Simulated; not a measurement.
# SbKSe2, a composed functional with spin-orbit coupling: a self-consistent calculation at fixed positions

Program: an electronic-structure code (development build), plane waves with its own PAW datasets. The cell is a known structure type with other elements put in, at an estimated volume. It was generated, and needn't be a real material.

## Input

Lengths are in Å, energies in eV and positions fractional. Keys for the starting density, mixing and convergence are left out.

```yaml
crystal:
  lattice:
    - [4.217734, 0.0, 0.0]
    - [-2.108867, 3.652669, 0.0]
    - [-2.108867, 1.217553, 7.592302]
  atoms:
    - { symbol: Sb, position: [0.5, 0.5, 0.5] }
    - { symbol: K, position: [0.0, 0.0, 0.0] }
    - { symbol: Se, position: [0.23852, 0.76148, 0.71556] }
    - { symbol: Se, position: [0.76148, 0.23852, 0.28444] }
kpoints:
  mp_grid: { grid: [3, 3, 1], shift: [0, 0, 0] }
magnetization:
  noncollinear: true
  spin_orbit: true
scf:
  occupations: { method: fermi_dirac }
hamiltonian:
  pseudopotentials: { kind: paw_fr }
  xc:
    exchange: pbe
    correlation: pbe
    exx: { coeff: 0.204, omega: 0.222 }
basis:
  ecutwfc: 420
```

## Result

The hybrid ran on the mesh above. Its free energy and density were then corrected to a 5×5×3 mesh, by adding the change that a PBE run showed between the two meshes.

- Free energy: -18967.1020 eV per cell, -4741.7755 eV per atom (its zero depends on the PAW datasets)
- Valence electrons: 56
- k-points at the start of the run: 4
- Spin: spinor wavefunctions, with every site's spin moment under 0.01 μB

Electrons near each atom are the smooth valence density's integral over a sphere (radii in Å: Sb 1.40, K 1.40, Se 1.40). The spheres may overlap, only waves up to 11 Å⁻¹ are summed, and the values aren't ionic charges.

| Atom | Electrons |
|---|---|
| Sb 1 | 12.75 |
| K 2 | 7.85 |
| Se 3 | 14.99 |
| Se 4 | 14.99 |

Long-wave Fourier components of the smooth valence density, as the integral over the cell of the density times exp(-iG·r), in electrons:

| h k l | d, Å | Re | Im |
|---|---|---|---|
| 0 0 1 | 7.592 | -12.0 | 0.00 |
| 0 0 2 | 3.796 | -6.31 | 0.00 |
| 1 0 0 | 3.607 | -2.41 | 0.00 |
| 1 -1 -1 | 3.607 | -2.41 | 0.00 |
| 0 1 0 | 3.607 | -2.41 | 0.00 |
| 1 0 -1 | 3.478 | -8.12 | 0.00 |
| 1 -1 0 | 3.478 | -8.11 | 0.00 |
| 0 1 1 | 3.478 | -8.12 | 0.00 |
| 0 1 -1 | 3.075 | 35.4 | 0.00 |
| 1 0 1 | 3.075 | 35.4 | 0.00 |
| 1 -1 -2 | 3.075 | 35.4 | 0.00 |
| 0 1 2 | 2.850 | 3.79 | 0.00 |
| 1 0 -2 | 2.850 | 3.79 | 0.00 |
| 1 -1 1 | 2.850 | 3.79 | 0.00 |

This state isn't known to be the ground state.
